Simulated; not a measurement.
# PBa, a composed functional: a self-consistent calculation at fixed positions

Program: an electronic-structure code (development build), plane waves with its own PAW datasets. The system is an isolated atom, molecule or cluster in a periodic box.

## Input

Lengths are in Å, energies in eV and positions fractional. Keys for the starting density, mixing and convergence are left out.

```yaml
crystal:
  lattice:
    - [10.078688, 0.0, 0.0]
    - [0.0, 10.078688, 0.0]
    - [0.0, 0.0, 10.078688]
  atoms:
    - { symbol: P, position: [0.5, 0.5, 0.351755981], spin: 0.5 }
    - { symbol: Ba, position: [0.5, 0.5, 0.648244019], spin: 0.5 }
kpoints:
  mp_grid: { grid: [1, 1, 1], shift: [0.0, 0.0, 0.0] }
magnetization:
  spin_polarized: true
scf:
  occupations: { method: fermi_dirac }
hamiltonian:
  pseudopotentials: { kind: paw }
  xc: { exchange: r2scan, correlation: pbe }
basis:
  ecutwfc: 500
```

## Result

- Free energy: -6719.8211 eV per cell, -3359.9105 eV per atom (its zero depends on the PAW datasets)
- Energy extrapolated to zero smearing: -6719.8162 eV per cell
- Valence electrons: 15
- k-points at the start of the run: 1 (the crystal's symmetry wasn't imposed)
- Spin: collinear
- Total spin moment of the cell: about 1.0 μB

Electrons near each atom are the smooth valence density's integral over a sphere (radii in Å: P 1.39, Ba 1.40). The spheres may overlap, only waves up to 11 Å⁻¹ are summed, and the values aren't ionic charges. The spin moments are the program's own, from other spheres that don't overlap.

| Atom | Electrons | Spin moment, μB |
|---|---|---|
| P 1 | 4.06 | 0.64 |
| Ba 2 | 7.38 | -0.02 |

Long-wave Fourier components of the smooth valence density, as its integral over the cell times exp(-iG·r), in electrons:

| h k l | d, Å | Re | Im |
|---|---|---|---|
| 0 0 1 | 10.079 | -8.18 | 2.28 |
| 0 1 0 | 10.079 | -13.6 | 0.00 |
| 1 0 0 | 10.079 | -13.6 | 0.00 |
| 0 1 1 | 7.127 | 7.40 | -2.27 |
| 0 1 -1 | 7.127 | 7.40 | 2.27 |
| 1 0 1 | 7.127 | 7.40 | -2.27 |
| 1 0 -1 | 7.127 | 7.40 | 2.27 |
| 1 1 0 | 7.127 | 12.2 | 0.00 |
| 1 -1 0 | 7.127 | 12.5 | 0.00 |
| 1 1 1 | 5.819 | -6.61 | 2.29 |
| 1 1 -1 | 5.819 | -6.61 | -2.29 |
| 1 -1 1 | 5.819 | -6.81 | 2.18 |
| 1 -1 -1 | 5.819 | -6.81 | -2.18 |
| 0 0 2 | 5.039 | -2.55 | -2.20 |

This state isn't known to be the ground state.
